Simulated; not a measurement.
# Ir2LiO6Ag3, a composed functional: a self-consistent calculation at fixed positions

Program: an electronic-structure code (development build), plane waves with its own PAW datasets. The cell is strained, with displaced atoms. It was generated, and needn't be a real material.

## Input

Lengths are in Å, energies in eV and positions fractional. Keys for the starting density, mixing and convergence are left out.

```yaml
crystal:
  lattice:
    - [2.617948, 4.530565, 0.058201]
    - [2.601574, -4.521104, -0.025857]
    - [1.738462, -0.054187, -6.585492]
  atoms:
    - { symbol: Ir, position: [0.301071, 0.653945, 0.000981] }
    - { symbol: Ir, position: [0.670999, 0.332406, 0.000892] }
    - { symbol: Li, position: [0.021961, 0.019444, 0.98348] }
    - { symbol: O, position: [0.425996, 0.376759, 0.837879] }
    - { symbol: O, position: [0.594354, 0.570612, 0.199745] }
    - { symbol: O, position: [0.710098, 0.072414, 0.849095] }
    - { symbol: O, position: [0.905374, 0.216736, 0.187274] }
    - { symbol: O, position: [0.294503, 0.947287, 0.180537] }
    - { symbol: O, position: [0.018923, 0.6897, 0.824141] }
    - { symbol: Ag, position: [0.875451, 0.181648, 0.466457] }
    - { symbol: Ag, position: [0.159356, 0.828821, 0.476511] }
    - { symbol: Ag, position: [0.525597, 0.507335, 0.492666] }
kpoints:
  mp_grid: { grid: [4, 4, 3], shift: [0.0, 0.0, 0.0] }
magnetization:
  spin_polarized: false
scf:
  occupations: { method: tetrahedron }
  lower_state_search: "off"
hamiltonian:
  pseudopotentials: { kind: paw }
  xc:
    exchange: { pbe: { weight: 1.0, kappa: 0.487, mu: 0.1113 } }
    correlation: lyp
basis:
  ecutwfc: 420
```

## Result

- Free energy: -49526.5702 eV per cell, -4127.2142 eV per atom (its zero depends on the PAW datasets)
- Valence electrons: 130
- k-points at the start of the run: 26
- Spin: not polarised

Electrons near each atom are the smooth valence density's integral over a sphere (radii in Å: Ir 1.40, Li 1.40, O 0.95, Ag 1.40). The spheres may overlap, only waves up to 11 Å⁻¹ are summed, and the values aren't ionic charges.

| Atom | Electrons |
|---|---|
| Ir 1 | 15.81 |
| Ir 2 | 16.73 |
| Li 3 | 3.38 |
| O 4 | 5.66 |
| O 5 | 5.60 |
| O 6 | 5.63 |
| O 7 | 5.67 |
| O 8 | 5.66 |
| O 9 | 5.64 |
| Ag 10 | 18.24 |
| Ag 11 | 18.13 |
| Ag 12 | 18.16 |

Long-wave Fourier components of the smooth valence density, as its integral over the cell times exp(-iG·r), in electrons:

| h k l | d, Å | Re | Im |
|---|---|---|---|
| 0 0 1 | 6.595 | -3.62 | -8.13 |
| 1 -1 0 | 4.525 | -10.5 | -3.87 |
| 1 0 0 | 4.428 | -6.06 | 2.04 |
| 0 1 0 | 4.398 | -12.6 | -2.79 |
| 0 1 1 | 4.112 | -9.40 | -6.14 |
| 1 0 1 | 4.095 | -12.4 | -1.58 |
| 1 -1 -1 | 3.763 | -17.3 | -0.96 |
| 1 -1 1 | 3.700 | -11.5 | 0.20 |
| 1 0 -1 | 3.365 | -10.7 | 1.20 |
| 0 1 -1 | 3.329 | -5.78 | 0.57 |
| 0 0 2 | 3.298 | 45.2 | 13.4 |
| 0 1 2 | 2.981 | -7.61 | 1.62 |
| 1 0 2 | 2.959 | -5.42 | 2.20 |
| 1 -1 -2 | 2.688 | -5.55 | 1.97 |

This state isn't known to be the ground state.
